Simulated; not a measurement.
# SrIr3, PBE: a self-consistent calculation at fixed positions

Program: an electronic-structure code (development build), plane waves with its own PAW datasets. The cell is a known structure type with other elements put in, at an estimated volume. It was generated, and needn't be a real material.

## Input

Lengths are in Å, energies in eV and positions fractional. Keys for the starting density, mixing and convergence are left out.

```yaml
crystal:
  lattice:
    - [4.21242408, 0.0, 0.0]
    - [0.0, 4.21242408, 0.0]
    - [0.0, 0.0, 4.21242408]
  atoms:
    - { symbol: Sr, position: [0.0, 0.0, 0.0] }
    - { symbol: Ir, position: [0.0, 0.5, 0.5], spin: 1.0 }
    - { symbol: Ir, position: [0.5, 0.0, 0.5], spin: 1.0 }
    - { symbol: Ir, position: [0.5, 0.5, 0.0], spin: 1.0 }
kpoints:
  mp_grid: { grid: [4, 4, 4], shift: [0.0, 0.0, 0.0] }
magnetization:
  spin_polarized: true
  magnetic_field: 16.99
scf:
  occupations: { method: gaussian, width: 0.0194 }
hamiltonian:
  pseudopotentials: { kind: paw }
  xc: pbe
basis:
  ecutwfc: 420
```

## Result

- Free energy: -39348.0819 eV per cell, -9837.0205 eV per atom (its zero depends on the PAW datasets)
- Energy extrapolated to zero smearing: -39348.0813 eV per cell
- Valence electrons: 61
- k-points at the start of the run: 10
- Spin: collinear
- Total spin moment of the cell: about 0.1 μB

Electrons near each atom are the smooth valence density's integral over a sphere (radii in Å: Sr 1.40, Ir 1.40). The spheres may overlap, only waves up to 11 Å⁻¹ are summed, and the values aren't ionic charges. The spin moments are the program's own, from other spheres that don't overlap.

| Atom | Electrons | Spin moment, μB |
|---|---|---|
| Sr 1 | 8.45 | 0.00 |
| Ir 2 | 15.73 | 0.03 |
| Ir 3 | 15.73 | 0.03 |
| Ir 4 | 15.73 | 0.03 |

Long-wave Fourier components of the smooth valence density, as its integral over the cell times exp(-iG·r), in electrons:

| h k l | d, Å | Re | Im |
|---|---|---|---|
| 0 0 1 | 4.212 | -6.21 | 0.00 |
| 0 1 0 | 4.212 | -6.21 | 0.00 |
| 1 0 0 | 4.212 | -6.21 | 0.00 |
| 0 1 1 | 2.979 | -5.23 | 0.00 |
| 0 1 -1 | 2.979 | -5.23 | 0.00 |
| 1 0 1 | 2.979 | -5.23 | 0.00 |
| 1 0 -1 | 2.979 | -5.23 | 0.00 |
| 1 1 0 | 2.979 | -5.23 | 0.00 |
| 1 -1 0 | 2.979 | -5.23 | 0.00 |
| 1 1 1 | 2.432 | 26.7 | 0.00 |
| 1 1 -1 | 2.432 | 26.7 | 0.00 |
| 1 -1 1 | 2.432 | 26.7 | 0.00 |
| 1 -1 -1 | 2.432 | 26.7 | 0.00 |
| 0 0 2 | 2.106 | 21.3 | 0.00 |

This state isn't known to be the ground state.
